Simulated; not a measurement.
# Ho2In2Ag4, PBE: a self-consistent calculation at fixed positions

Program: an electronic-structure code (development build), plane waves with its own PAW datasets. The cell matches entry 1509820 of the Crystallography Open Database, at 1.032 times its volume per atom.

## Input

Lengths are in Å, energies in eV and positions fractional. Keys for the starting density, mixing and convergence are left out.

```yaml
crystal:
  lattice:
    - [0.0, 6.96620753, 6.96620753]
    - [3.48310376, 0.0, 3.48310376]
    - [3.48310376, 3.48310376, 0.0]
  atoms:
    - { symbol: Ho, position: [0.0, 0.0, 0.0], spin: 4.0 }
    - { symbol: Ho, position: [0.5, 0.0, 0.0], spin: -4.0 }
    - { symbol: In, position: [0.25, 0.5, 0.5], spin: 0.0 }
    - { symbol: In, position: [0.75, 0.5, 0.5], spin: 0.0 }
    - { symbol: Ag, position: [0.125, 0.25, 0.25], spin: 0.0 }
    - { symbol: Ag, position: [0.625, 0.25, 0.25], spin: 0.0 }
    - { symbol: Ag, position: [0.375, 0.75, 0.75], spin: 0.0 }
    - { symbol: Ag, position: [0.875, 0.75, 0.75], spin: 0.0 }
kpoints:
  mp_grid: { grid: [3, 5, 5], shift: [0.0, 0.5, 0.5] }
magnetization:
  spin_polarized: true
scf:
  occupations: { method: methfessel_paxton, width: 0.012 }
hamiltonian:
  pseudopotentials: { kind: paw }
  xc: pbe
basis:
  ecutwfc: 420
```

## Result

- Free energy: -64199.1714 eV per cell, -8024.8964 eV per atom (its zero depends on the PAW datasets)
- Energy extrapolated to zero smearing: -64199.1714 eV per cell
- Valence electrons: 144
- k-points at the start of the run: 38 (the crystal's symmetry wasn't imposed)
- Spin: collinear
- Total spin moment of the cell: about 0.0 μB

Electrons near each atom are the smooth valence density's integral over a sphere (radii in Å: Ho 1.40, In 1.40, Ag 1.40). The spheres may overlap, only waves up to 11 Å⁻¹ are summed, and the values aren't ionic charges. The spin moments are the program's own, from other spheres that don't overlap.

| Atom | Electrons | Spin moment, μB |
|---|---|---|
| Ho 1 | 18.89 | 3.58 |
| Ho 2 | 18.89 | -3.58 |
| In 3 | 11.48 | 0.00 |
| In 4 | 11.48 | 0.00 |
| Ag 5 | 18.11 | 0.00 |
| Ag 6 | 18.11 | 0.00 |
| Ag 7 | 18.11 | 0.00 |
| Ag 8 | 18.11 | 0.00 |

Long-wave Fourier components of the smooth valence density, as its integral over the cell times exp(-iG·r), in electrons:

| h k l | d, Å | Re | Im |
|---|---|---|---|
| 2 0 0 | 4.022 | 13.1 | 0.00 |
| 2 1 1 | 4.022 | 13.1 | 0.00 |
| 0 1 0 | 4.022 | 13.1 | 0.00 |
| 0 0 1 | 4.022 | 13.1 | 0.00 |
| 2 0 1 | 3.483 | -9.01 | 0.00 |
| 2 1 0 | 3.483 | -9.01 | 0.00 |
| 0 1 1 | 3.483 | -9.01 | 0.00 |
| 4 1 1 | 2.463 | 78.0 | 0.00 |
| 2 -1 0 | 2.463 | 78.0 | 0.00 |
| 2 0 -1 | 2.463 | 78.0 | 0.00 |
| 0 1 -1 | 2.463 | 78.0 | 0.00 |
| 2 1 2 | 2.463 | 78.0 | 0.00 |
| 2 2 1 | 2.463 | 78.0 | 0.00 |
| 4 0 1 | 2.100 | 9.76 | 0.00 |

This state isn't known to be the ground state. An open f shell has many self-consistent states, and a run often ends in a higher one.
